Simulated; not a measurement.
# YbGe2Al2As, LDA: a self-consistent calculation at fixed positions

Program: an electronic-structure code (development build), plane waves with its own PAW datasets. The cell is a crystal's, with a point defect. It was generated, and needn't be a real material.

## Input

Lengths are in Å, energies in eV and positions fractional. Keys for the starting density, mixing and convergence are left out.

```yaml
crystal:
  lattice:
    - [2.242396, 3.88904, 0.002987]
    - [-2.248027, 3.892291, -0.005734]
    - [0.014722, -0.002677, 7.573852]
  atoms:
    - { symbol: Yb, position: [0.975125, 0.02804, 0.97362] }
    - { symbol: Ge, position: [0.321238, 0.349232, 0.718159] }
    - { symbol: Ge, position: [0.667364, 0.647398, 0.263556] }
    - { symbol: Al, position: [0.338075, 0.353854, 0.387803] }
    - { symbol: Al, position: [0.655612, 0.661889, 0.630188] }
    - { symbol: As, position: [0.954143, 0.103455, 0.495067] }
kpoints:
  mp_grid: { grid: [5, 5, 3], shift: [0.0, 0.5, 0.5] }
magnetization:
  spin_polarized: false
scf:
  occupations: { method: fermi_dirac }
  lower_state_search: "off"
hamiltonian:
  pseudopotentials: { kind: paw }
  xc: lda
basis:
  ecutwfc: 420
```

## Result

- Free energy: -27791.3494 eV per cell, -4631.8916 eV per atom (its zero depends on the PAW datasets)
- Energy extrapolated to zero smearing: -27791.2699 eV per cell
- Valence electrons: 73
- k-points at the start of the run: 38
- Spin: not polarised

Electrons near each atom are the smooth valence density's integral over a sphere (radii in Å: Yb 1.40, Ge 1.40, Al 1.40, As 1.40). The spheres may overlap, only waves up to 11 Å⁻¹ are summed, and the values aren't ionic charges.

| Atom | Electrons |
|---|---|
| Yb 1 | 21.94 |
| Ge 2 | 13.06 |
| Ge 3 | 12.90 |
| Al 4 | 2.18 |
| Al 5 | 2.16 |
| As 6 | 14.14 |

Long-wave Fourier components of the smooth valence density, as its integral over the cell times exp(-iG·r), in electrons:

| h k l | d, Å | Re | Im |
|---|---|---|---|
| 0 0 1 | 7.574 | 0.91 | 3.23 |
| 0 1 0 | 3.892 | 13.2 | -10.4 |
| 1 1 0 | 3.891 | 19.0 | -4.89 |
| 1 0 0 | 3.887 | 18.1 | 5.81 |
| 0 0 2 | 3.787 | 8.18 | 4.34 |
| 0 1 -1 | 3.467 | -5.15 | 1.72 |
| 1 0 1 | 3.462 | 25.7 | 4.03 |
| 1 1 -1 | 3.462 | 26.6 | 0.67 |
| 1 1 1 | 3.460 | -8.56 | 4.20 |
| 0 1 1 | 3.456 | 26.9 | 7.45 |
| 1 0 -1 | 3.454 | -8.22 | -2.46 |
| 0 1 -2 | 2.719 | 34.6 | -15.3 |
| 1 0 2 | 2.716 | 26.4 | 11.0 |
| 1 1 -2 | 2.715 | 26.6 | -9.36 |

This state isn't known to be the ground state.
